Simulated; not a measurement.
# SrCd2Sb2, PBE: a self-consistent calculation at fixed positions

Program: an electronic-structure code (development build), plane waves with its own PAW datasets. The cell is strained, with displaced atoms. It was generated, and needn't be a real material.

## Input

Lengths are in Å, energies in eV and positions fractional. Keys for the starting density, mixing and convergence are left out.

```yaml
crystal:
  lattice:
    - [2.370746, 4.085583, 0.002061]
    - [-2.368127, 4.084071, 0.011606]
    - [-0.015855, 0.013107, 7.855979]
  atoms:
    - { symbol: Sr, position: [0.99576, 0.022951, 0.987449] }
    - { symbol: Cd, position: [0.39771, 0.347431, 0.673737] }
    - { symbol: Cd, position: [0.654333, 0.720303, 0.380312] }
    - { symbol: Sb, position: [0.359413, 0.349833, 0.245331] }
    - { symbol: Sb, position: [0.737355, 0.663189, 0.732814] }
kpoints:
  mp_grid: { grid: [5, 5, 3], shift: [0.0, 0.0, 0.0] }
magnetization:
  spin_polarized: false
scf:
  occupations: { method: gaussian, width: 0.0524 }
  lower_state_search: "off"
hamiltonian:
  pseudopotentials: { kind: paw }
  xc: pbe
basis:
  ecutwfc: 420
```

## Result

- Free energy: -33024.2254 eV per cell, -6604.8451 eV per atom (its zero depends on the PAW datasets)
- Energy extrapolated to zero smearing: -33024.2248 eV per cell
- Valence electrons: 80
- k-points at the start of the run: 38
- Spin: not polarised

Electrons near each atom are the smooth valence density's integral over a sphere (radii in Å: Sr 1.40, Cd 1.40, Sb 1.40). The spheres may overlap, only waves up to 11 Å⁻¹ are summed, and the values aren't ionic charges.

| Atom | Electrons |
|---|---|
| Sr 1 | 8.02 |
| Cd 2 | 18.78 |
| Cd 3 | 18.72 |
| Sb 4 | 13.17 |
| Sb 5 | 13.30 |

Long-wave Fourier components of the smooth valence density, as its integral over the cell times exp(-iG·r), in electrons:

| h k l | d, Å | Re | Im |
|---|---|---|---|
| 0 0 1 | 7.856 | -14.7 | 4.32 |
| 1 0 0 | 4.100 | -23.4 | 6.26 |
| 0 1 0 | 4.098 | -18.2 | 2.19 |
| 1 1 0 | 4.085 | -17.3 | 8.14 |
| 0 0 2 | 3.928 | -23.3 | 0.84 |
| 0 1 1 | 3.641 | 15.9 | -11.7 |
| 1 0 -1 | 3.638 | 18.9 | -7.36 |
| 1 0 1 | 3.632 | 15.5 | -4.79 |
| 1 1 1 | 3.629 | 9.66 | 2.75 |
| 0 1 -1 | 3.626 | 7.89 | -2.52 |
| 1 1 -1 | 3.619 | 18.9 | -0.39 |
| 0 1 2 | 2.843 | -2.51 | 11.7 |
| 1 0 -2 | 2.839 | 31.3 | 1.19 |
| 1 1 2 | 2.836 | 31.9 | -18.4 |

This state isn't known to be the ground state.
